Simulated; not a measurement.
# CuZr, r2SCAN: a self-consistent calculation at fixed positions

Program: an electronic-structure code (development build), plane waves with its own PAW datasets. The cell is a known structure type with other elements put in, then strained and with its atoms displaced. It was generated, and needn't be a real material.

## Input

Lengths are in Å, energies in eV and positions fractional. Keys for the starting density, mixing and convergence are left out.

```yaml
crystal:
  lattice:
    - [3.091447, 0.018734, 0.003324]
    - [0.018734, 3.07215, -0.014774]
    - [0.003324, -0.014774, 3.077332]
  atoms:
    - { symbol: Cu, position: [0.015328, 0.947423, 0.023667] }
    - { symbol: Zr, position: [0.451748, 0.471006, 0.556538] }
kpoints:
  mp_grid: { grid: [6, 6, 6], shift: [0.0, 0.0, 0.5] }
magnetization:
  spin_polarized: false
scf:
  occupations: { method: fermi_dirac }
  lower_state_search: "off"
hamiltonian:
  pseudopotentials: { kind: paw }
  xc: r2scan
basis:
  ecutwfc: 500
```

## Result

- Free energy: -10825.8891 eV per cell, -5412.9445 eV per atom (its zero depends on the PAW datasets)
- Energy extrapolated to zero smearing: -10825.8512 eV per cell
- Valence electrons: 31
- k-points at the start of the run: 108
- Spin: not polarised

Electrons near each atom are the smooth valence density's integral over a sphere (radii in Å: Cu 1.40, Zr 1.40). The spheres may overlap, only waves up to 11 Å⁻¹ are summed, and the values aren't ionic charges.

| Atom | Electrons |
|---|---|
| Cu 1 | 19.15 |
| Zr 2 | 10.35 |

Long-wave Fourier components of the smooth valence density, as its integral over the cell times exp(-iG·r), in electrons:

| h k l | d, Å | Re | Im |
|---|---|---|---|
| 1 0 0 | 3.091 | 8.87 | -3.29 |
| 0 0 1 | 3.077 | 8.87 | -0.04 |
| 0 1 0 | 3.072 | 7.95 | 3.69 |
| 1 1 0 | 2.192 | 15.1 | 4.55 |
| 0 1 -1 | 2.185 | 13.9 | 7.48 |
| 1 0 1 | 2.183 | 15.4 | -3.13 |
| 1 0 -1 | 2.178 | 15.0 | 2.87 |
| 1 -1 0 | 2.166 | 14.6 | -4.56 |
| 0 1 1 | 2.164 | 15.4 | 1.55 |
| 1 1 -1 | 1.790 | 7.85 | 1.98 |
| 1 1 1 | 1.781 | 7.74 | 0.56 |
| 1 -1 1 | 1.778 | 6.17 | -4.97 |
| 1 -1 -1 | 1.764 | 7.57 | -3.87 |
| 2 0 0 | 1.546 | 10.0 | -0.79 |

This state isn't known to be the ground state.
